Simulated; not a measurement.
# YbSrO12B4Sn2, a composed functional: a self-consistent calculation at fixed positions

Program: an electronic-structure code (development build), plane waves with its own PAW datasets. The cell is a crystal's, with a point defect. It was generated, and needn't be a real material.

## Input

Lengths are in Å, energies in eV and positions fractional. Keys for the starting density, mixing and convergence are left out.

```yaml
crystal:
  lattice:
    - [4.711657, 2.536268, -5.512092]
    - [-2.574215, 4.295409, 0.057549]
    - [2.12454, 1.247351, 5.297027]
  atoms:
    - { symbol: Yb, position: [0.999362, 0.994646, 0.001791], spin: 1.0 }
    - { symbol: Sr, position: [0.499551, 0.500394, 0.497334] }
    - { symbol: O, position: [0.358642, 0.310731, 0.099181] }
    - { symbol: O, position: [0.86523, 0.808905, 0.59957] }
    - { symbol: O, position: [0.297301, 0.754057, 0.032363] }
    - { symbol: O, position: [0.797256, 0.257529, 0.535093] }
    - { symbol: O, position: [0.109288, 0.441127, 0.841335] }
    - { symbol: O, position: [0.607759, 0.929411, 0.348012] }
    - { symbol: O, position: [0.138694, 0.186464, 0.404703] }
    - { symbol: O, position: [0.635457, 0.679432, 0.902387] }
    - { symbol: O, position: [0.202489, 0.744967, 0.461874] }
    - { symbol: O, position: [0.70386, 0.240037, 0.971224] }
    - { symbol: O, position: [0.39773, 0.067935, 0.663273] }
    - { symbol: O, position: [0.89357, 0.567373, 0.155892] }
    - { symbol: B, position: [0.235464, 0.502879, 0.021274] }
    - { symbol: B, position: [0.739301, 0.997685, 0.521718] }
    - { symbol: B, position: [0.263015, 0.997172, 0.473325] }
    - { symbol: B, position: [0.762598, 0.499963, 0.977108] }
    - { symbol: Sn, position: [0.001336, 0.495431, 0.50017] }
    - { symbol: Sn, position: [0.499049, 0.998507, 1.6e-05] }
kpoints:
  mp_grid: { grid: [3, 4, 4], shift: [0.5, 0.0, 0.5] }
magnetization:
  spin_polarized: true
scf:
  occupations: { method: methfessel_paxton, width: 0.0132 }
hamiltonian:
  pseudopotentials: { kind: paw }
  xc:
    exchange: { pbe: { weight: 1.0, kappa: 1.002, mu: 0.2121 } }
    correlation: pbe
basis:
  ecutwfc: 420
```

## Result

- Free energy: -36814.2947 eV per cell, -1840.7147 eV per atom (its zero depends on the PAW datasets)
- Energy extrapolated to zero smearing: -36814.2948 eV per cell
- Valence electrons: 146
- k-points at the start of the run: 24
- Spin: collinear
- Total spin moment of the cell: about 0.0 μB

Electrons near each atom are the smooth valence density's integral over a sphere (radii in Å: Yb 1.40, Sr 1.40, O 0.95, B 1.15, Sn 1.40). The spheres may overlap, only waves up to 11 Å⁻¹ are summed, and the values aren't ionic charges. The spin moments are the program's own, from other spheres that don't overlap.

| Atom | Electrons | Spin moment, μB |
|---|---|---|
| Yb 1 | 22.06 | 0.01 |
| Sr 2 | 8.17 | 0.00 |
| O 3 | 5.97 | 0.00 |
| O 4 | 5.96 | 0.00 |
| O 5 | 6.00 | 0.00 |
| O 6 | 5.97 | 0.00 |
| O 7 | 6.21 | 0.00 |
| O 8 | 6.18 | 0.00 |
| O 9 | 5.97 | 0.00 |
| O 10 | 6.00 | 0.00 |
| O 11 | 6.00 | 0.00 |
| O 12 | 5.97 | 0.00 |
| O 13 | 6.13 | 0.00 |
| O 14 | 6.17 | 0.00 |
| B 15 | 6.84 | 0.00 |
| B 16 | 6.64 | 0.00 |
| B 17 | 6.41 | 0.00 |
| B 18 | 6.67 | 0.00 |
| Sn 19 | 13.05 | 0.00 |
| Sn 20 | 13.03 | 0.00 |

Long-wave Fourier components of the smooth valence density, as its integral over the cell times exp(-iG·r), in electrons:

| h k l | d, Å | Re | Im |
|---|---|---|---|
| 1 0 0 | 7.170 | 13.6 | -0.24 |
| 0 0 1 | 5.457 | 13.4 | -0.26 |
| 1 0 -1 | 5.362 | 1.81 | 0.18 |
| 0 1 0 | 5.004 | 12.8 | 0.88 |
| 1 -1 0 | 4.184 | -5.05 | -0.36 |
| 1 1 0 | 4.027 | -4.69 | 0.67 |
| 1 0 1 | 3.745 | -5.23 | -0.38 |
| 0 1 -1 | 3.703 | 20.6 | 1.16 |
| 1 -1 -1 | 3.700 | 12.2 | -0.45 |
| 0 1 1 | 3.673 | 21.0 | 0.60 |
| 2 0 -1 | 3.654 | 12.2 | 0.26 |
| 1 1 -1 | 3.618 | 13.0 | 1.36 |
| 2 0 0 | 3.585 | 21.0 | 0.04 |
| 1 -1 1 | 3.038 | 11.9 | -1.33 |

This state isn't known to be the ground state.
